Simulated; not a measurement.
# I6PdRb2, a composed functional: a self-consistent calculation at fixed positions

Program: an electronic-structure code (development build), plane waves with its own PAW datasets. The cell is strained, with displaced atoms. It was generated, and needn't be a real material.

## Input

Lengths are in Å, energies in eV and positions fractional. Keys for the starting density, mixing and convergence are left out.

```yaml
crystal:
  lattice:
    - [-0.018071, 5.686917, 5.68337]
    - [5.705171, 0.009972, 5.655326]
    - [5.71599, 5.669692, -0.000846]
  atoms:
    - { symbol: I, position: [0.761407, 0.240271, 0.259814] }
    - { symbol: I, position: [0.261204, 0.766441, 0.227342] }
    - { symbol: I, position: [0.22341, 0.722887, 0.805047] }
    - { symbol: I, position: [0.762492, 0.238972, 0.754573] }
    - { symbol: I, position: [0.246103, 0.224651, 0.768974] }
    - { symbol: I, position: [0.763919, 0.763553, 0.238134] }
    - { symbol: Pd, position: [0.006157, 0.994572, 0.005438] }
    - { symbol: Rb, position: [0.241019, 0.249705, 0.276758] }
    - { symbol: Rb, position: [0.753944, 0.731355, 0.761833] }
kpoints:
  mp_grid: { grid: [2, 2, 2], shift: [0, 0, 0] }
magnetization:
  spin_polarized: false
scf:
  occupations: { method: gaussian, width: 0.0172 }
hamiltonian:
  pseudopotentials: { kind: paw }
  xc:
    exchange: pbe
    correlation: pbe
    exx: { coeff: 0.329, omega: 0.113 }
basis:
  ecutwfc: 420
```

## Result

The hybrid ran on the mesh above. Its free energy and density were then corrected to a 3×3×3 mesh, by adding the change that a PBE run showed between the two meshes.

- Free energy: -58638.9643 eV per cell, -6515.4405 eV per atom (its zero depends on the PAW datasets)
- Valence electrons: 138
- k-points at the start of the run: 8
- Spin: not polarised

Electrons near each atom are the smooth valence density's integral over a sphere (radii in Å: I 1.40, Pd 1.40, Rb 1.40). The spheres may overlap, only waves up to 11 Å⁻¹ are summed, and the values aren't ionic charges.

| Atom | Electrons |
|---|---|
| I 1 | 15.06 |
| I 2 | 15.07 |
| I 3 | 15.06 |
| I 4 | 15.07 |
| I 5 | 15.10 |
| I 6 | 15.09 |
| Pd 7 | 17.17 |
| Rb 8 | 7.44 |
| Rb 9 | 7.43 |

Long-wave Fourier components of the smooth valence density, as its integral over the cell times exp(-iG·r), in electrons:

| h k l | d, Å | Re | Im |
|---|---|---|---|
| 1 0 0 | 6.592 | 22.2 | -0.46 |
| 0 0 1 | 6.565 | 25.2 | -1.26 |
| 1 1 1 | 6.564 | 18.8 | -0.69 |
| 0 1 0 | 6.548 | 20.0 | 0.35 |
| 0 1 1 | 5.720 | 31.0 | 4.98 |
| 1 0 1 | 5.673 | 30.4 | -5.22 |
| 1 1 0 | 5.670 | 30.0 | 0.72 |
| 1 0 -1 | 4.037 | 1.25 | -7.55 |
| 1 -1 0 | 4.030 | -0.16 | -0.06 |
| 1 1 2 | 4.025 | 0.51 | 1.62 |
| 2 1 1 | 4.020 | -0.20 | 2.69 |
| 1 2 1 | 4.016 | 0.23 | -3.56 |
| 0 1 -1 | 4.001 | -1.09 | 10.9 |
| 1 -1 -1 | 3.451 | 7.53 | -1.30 |

This state isn't known to be the ground state.
